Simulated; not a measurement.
# Fe2O2Cl2, a composed functional: a self-consistent calculation at fixed positions

Program: an electronic-structure code (development build), plane waves with its own PAW datasets. The cell is strained, with displaced atoms. It was generated, and needn't be a real material.

## Input

Lengths are in Å, energies in eV and positions fractional. Keys for the starting density, mixing and convergence are left out.

```yaml
crystal:
  lattice:
    - [3.964449, -0.052001, -0.045448]
    - [-0.045761, 3.424061, -0.059519]
    - [-0.092714, -0.137977, 7.64667]
  atoms:
    - { symbol: Fe, position: [0.996117, 0.512489, 0.091927], spin: 4.0 }
    - { symbol: Fe, position: [0.497429, 0.000101, 0.902038], spin: 4.0 }
    - { symbol: O, position: [0.986298, 0.995618, 0.91953], spin: 0.0 }
    - { symbol: O, position: [0.504855, 0.492329, 0.083131], spin: 0.0 }
    - { symbol: Cl, position: [0.005264, 0.012098, 0.307216], spin: 0.0 }
    - { symbol: Cl, position: [0.496739, 0.508753, 0.697242], spin: 0.0 }
kpoints:
  mp_grid: { grid: [3, 3, 1], shift: [0, 0, 0] }
magnetization:
  spin_polarized: true
scf:
  occupations: { method: fermi_dirac }
hamiltonian:
  pseudopotentials: { kind: paw }
  xc: { exchange: pbe, correlation: pbe, exx: { coeff: 0.075 } }
basis:
  ecutwfc: 420
```

## Result

The hybrid ran on the mesh above. Its free energy and density were then corrected to a 5×5×3 mesh, by adding the change that a PBE run showed between the two meshes.

- Free energy: -12255.1329 eV per cell, -2042.5221 eV per atom (its zero depends on the PAW datasets)
- Valence electrons: 58
- k-points at the start of the run: 5
- Spin: collinear
- Total spin moment of the cell: about 10.4 μB

Electrons near each atom are the smooth valence density's integral over a sphere (radii in Å: Fe 1.40, O 0.95, Cl 1.28). The spheres may overlap, only waves up to 11 Å⁻¹ are summed, and the values aren't ionic charges. The spin moments are the program's own, from other spheres that don't overlap.

| Atom | Electrons | Spin moment, μB |
|---|---|---|
| Fe 1 | 15.50 | 3.76 |
| Fe 2 | 15.53 | 3.75 |
| O 3 | 5.69 | 0.47 |
| O 4 | 5.67 | 0.48 |
| Cl 5 | 6.24 | 0.25 |
| Cl 6 | 6.28 | 0.24 |

Long-wave Fourier components of the smooth valence density, as its integral over the cell times exp(-iG·r), in electrons:

| h k l | d, Å | Re | Im |
|---|---|---|---|
| 0 0 1 | 7.641 | 30.3 | 0.42 |
| 1 0 0 | 3.962 | -0.02 | 0.47 |
| 0 0 2 | 3.821 | 7.27 | 0.48 |
| 1 0 -1 | 3.553 | 0.07 | 17.5 |
| 1 0 1 | 3.483 | 0.26 | -15.9 |
| 0 1 0 | 3.421 | 0.04 | 0.76 |
| 0 1 -1 | 3.165 | -0.12 | -9.58 |
| 0 1 1 | 3.082 | -0.41 | 11.0 |
| 1 0 -2 | 2.784 | 0.76 | 9.25 |
| 1 0 2 | 2.718 | 1.19 | -8.38 |
| 1 -1 0 | 2.625 | -6.76 | -0.97 |
| 0 1 -2 | 2.596 | -1.19 | -29.1 |
| 1 1 0 | 2.556 | -6.94 | 0.53 |
| 0 0 3 | 2.547 | 0.32 | -0.45 |

This state isn't known to be the ground state.
